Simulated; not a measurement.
# K4O6Te2, PBE: a self-consistent calculation at fixed positions

Program: an electronic-structure code (development build), plane waves with its own PAW datasets. The cell is strained, with displaced atoms. It was generated, and needn't be a real material.

## Input

Lengths are in Å, energies in eV and positions fractional. Keys for the starting density, mixing and convergence are left out.

```yaml
crystal:
  lattice:
    - [3.076831, 5.314413, 0.045794]
    - [-2.998425, 5.269146, 0.00713]
    - [0.043528, 0.0344, 6.951471]
  atoms:
    - { symbol: K, position: [0.996111, 0.012584, 0.993507] }
    - { symbol: O, position: [0.237128, 0.137402, 0.272607] }
    - { symbol: O, position: [0.565702, 0.292429, 0.262781] }
    - { symbol: O, position: [0.133929, 0.645062, 0.264849] }
    - { symbol: O, position: [0.726976, 0.877026, 0.746732] }
    - { symbol: O, position: [0.381927, 0.727221, 0.716687] }
    - { symbol: O, position: [0.910269, 0.380861, 0.71001] }
    - { symbol: K, position: [0.328037, 0.318675, 0.626303] }
    - { symbol: K, position: [0.672099, 0.644506, 0.387362] }
    - { symbol: Te, position: [0.318551, 0.320484, 0.160707] }
    - { symbol: Te, position: [0.697381, 0.638482, 0.851767] }
    - { symbol: K, position: [0.031975, 0.000754, 0.48805] }
kpoints:
  mp_grid: { grid: [4, 4, 3], shift: [0.5, 0.5, 0.0] }
magnetization:
  spin_polarized: false
scf:
  occupations: { method: gaussian, width: 0.0872 }
  lower_state_search: "off"
hamiltonian:
  pseudopotentials: { kind: paw }
  xc: pbe
basis:
  ecutwfc: 420
```

## Result

- Free energy: -23513.6896 eV per cell, -1959.4741 eV per atom (its zero depends on the PAW datasets)
- Energy extrapolated to zero smearing: -23513.6896 eV per cell
- Valence electrons: 104
- k-points at the start of the run: 24
- Spin: not polarised

Electrons near each atom are the smooth valence density's integral over a sphere (radii in Å: K 1.40, O 0.95, Te 1.40). The spheres may overlap, only waves up to 11 Å⁻¹ are summed, and the values aren't ionic charges.

| Atom | Electrons |
|---|---|
| K 1 | 7.87 |
| O 2 | 6.02 |
| O 3 | 6.01 |
| O 4 | 5.74 |
| O 5 | 5.86 |
| O 6 | 5.63 |
| O 7 | 5.85 |
| K 8 | 7.90 |
| K 9 | 7.86 |
| Te 10 | 16.57 |
| Te 11 | 15.51 |
| K 12 | 7.97 |

Long-wave Fourier components of the smooth valence density, as the integral over the cell of the density times exp(-iG·r), in electrons:

| h k l | d, Å | Re | Im |
|---|---|---|---|
| 0 0 1 | 6.951 | -0.22 | -0.58 |
| 1 0 0 | 5.302 | -3.21 | -3.68 |
| 1 1 0 | 5.291 | -8.78 | -3.45 |
| 0 1 0 | 5.235 | -9.05 | -2.77 |
| 1 0 1 | 4.248 | -22.2 | 4.17 |
| 1 1 1 | 4.230 | 15.6 | 0.39 |
| 0 1 -1 | 4.194 | 17.4 | 0.55 |
| 1 1 -1 | 4.190 | -21.6 | 4.16 |
| 1 0 -1 | 4.184 | 20.9 | 1.63 |
| 0 1 1 | 4.170 | -20.0 | -1.04 |
| 0 0 2 | 3.475 | -23.5 | 0.31 |
| 2 1 0 | 3.070 | 29.3 | -5.89 |
| 1 -1 0 | 3.037 | 32.6 | -4.19 |
| 1 2 0 | 3.031 | 28.0 | 6.44 |

This state isn't known to be the ground state.
